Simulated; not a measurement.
# O11Co2Re2Sr4S, a composed functional: a self-consistent calculation at fixed positions

Program: an electronic-structure code (development build), plane waves with its own PAW datasets. The cell is a crystal's, with a point defect. It was generated, and needn't be a real material.

## Input

Lengths are in Å, energies in eV and positions fractional. Keys for the starting density, mixing and convergence are left out.

```yaml
crystal:
  lattice:
    - [-2.779523, 8.385235, 3.936935]
    - [5.569051, -0.00351, 0.014367]
    - [2.772503, 2.814752, -3.98314]
  atoms:
    - { symbol: O, position: [0.118468, 0.294122, 0.110674], spin: 0.0 }
    - { symbol: O, position: [0.610552, 0.286583, 0.613786], spin: 0.0 }
    - { symbol: O, position: [0.149607, 0.771516, 0.150476], spin: 0.0 }
    - { symbol: O, position: [0.644941, 0.76761, 0.645322], spin: 0.0 }
    - { symbol: O, position: [0.384746, 0.711273, 0.387011], spin: 0.0 }
    - { symbol: O, position: [0.885241, 0.711347, 0.887452], spin: 0.0 }
    - { symbol: O, position: [0.355303, 0.224943, 0.350418], spin: 0.0 }
    - { symbol: O, position: [0.85541, 0.229319, 0.853973], spin: 0.0 }
    - { symbol: Co, position: [0.999802, 0.998394, 0.003039], spin: 3.0 }
    - { symbol: Co, position: [0.499519, 0.00353, 0.497737], spin: 3.0 }
    - { symbol: Re, position: [0.25151, 0.504324, 0.248905], spin: 2.0 }
    - { symbol: Re, position: [0.746957, 0.491022, 0.75333], spin: 2.0 }
    - { symbol: Sr, position: [0.375684, 0.25097, 0.873906], spin: 0.0 }
    - { symbol: Sr, position: [0.873297, 0.248609, 0.378953], spin: 0.0 }
    - { symbol: Sr, position: [0.125947, 0.746069, 0.631538], spin: 0.0 }
    - { symbol: Sr, position: [0.625369, 0.747091, 0.127317], spin: 0.0 }
    - { symbol: S, position: [0.128198, 0.25435, 0.616824], spin: 0.0 }
    - { symbol: O, position: [0.629365, 0.259597, 0.114867], spin: 0.0 }
    - { symbol: O, position: [0.372354, 0.741608, 0.884197], spin: 0.0 }
    - { symbol: O, position: [0.871945, 0.750855, 0.381599], spin: 0.0 }
kpoints:
  mp_grid: { grid: [2, 4, 4], shift: [0.0, 0.5, 0.5] }
magnetization:
  spin_polarized: true
scf:
  occupations: { method: fermi_dirac }
hamiltonian:
  pseudopotentials: { kind: paw }
  xc:
    exchange: { pbe: { weight: 1.0, kappa: 1.237, mu: 0.1942 } }
    correlation: pbesol
total_charge: -1
basis:
  ecutwfc: 420
```

## Result

- Free energy: -53256.6186 eV per cell, -2662.8309 eV per atom (its zero depends on the PAW datasets)
- Energy extrapolated to zero smearing: -53256.4662 eV per cell
- Valence electrons: 177
- k-points at the start of the run: 16
- Spin: collinear
- Total spin moment of the cell: about 4.0 μB

Electrons near each atom are the smooth valence density's integral over a sphere (radii in Å: O 0.95, Co 1.39, Re 1.40, Sr 1.40, S 1.32). The spheres may overlap, only waves up to 11 Å⁻¹ are summed, and the values aren't ionic charges. The spin moments are the program's own, from other spheres that don't overlap.

| Atom | Electrons | Spin moment, μB |
|---|---|---|
| O 1 | 5.77 | 0.03 |
| O 2 | 5.77 | 0.02 |
| O 3 | 5.79 | 0.02 |
| O 4 | 5.76 | 0.02 |
| O 5 | 5.78 | 0.03 |
| O 6 | 5.75 | 0.02 |
| O 7 | 5.76 | 0.04 |
| O 8 | 5.77 | 0.01 |
| Co 9 | 17.10 | 1.97 |
| Co 10 | 16.82 | 2.23 |
| Re 11 | 15.22 | -0.03 |
| Re 12 | 14.73 | -0.34 |
| Sr 13 | 8.11 | 0.00 |
| Sr 14 | 8.09 | 0.00 |
| Sr 15 | 8.14 | 0.00 |
| Sr 16 | 8.06 | -0.01 |
| S 17 | 6.51 | 0.03 |
| O 18 | 5.77 | 0.02 |
| O 19 | 5.76 | 0.06 |
| O 20 | 5.74 | 0.02 |

Long-wave Fourier components of the smooth valence density, as its integral over the cell times exp(-iG·r), in electrons:

| h k l | d, Å | Re | Im |
|---|---|---|---|
| 1 0 0 | 9.124 | -1.01 | -0.07 |
| 0 0 1 | 4.810 | 1.14 | -0.98 |
| 1 -1 0 | 4.772 | -1.09 | -1.08 |
| 0 1 1 | 4.755 | -0.40 | -0.96 |
| 1 0 1 | 4.597 | 3.95 | -0.92 |
| 0 1 0 | 4.574 | 3.70 | 0.62 |
| 2 0 0 | 4.562 | 3.21 | 1.10 |
| 1 -1 -1 | 4.552 | 4.52 | 1.32 |
| 1 0 -1 | 3.979 | 45.9 | -0.17 |
| 2 -1 0 | 3.951 | 42.0 | 1.30 |
| 1 1 1 | 3.946 | 41.6 | 0.14 |
| 2 0 1 | 3.641 | -0.88 | -0.74 |
| 1 1 0 | 3.634 | 2.30 | 1.68 |
| 2 -1 -1 | 3.619 | 1.18 | 0.70 |

A later search on this cell and these settings reached a state 9.9 meV per atom lower, so the state above isn't the ground state.
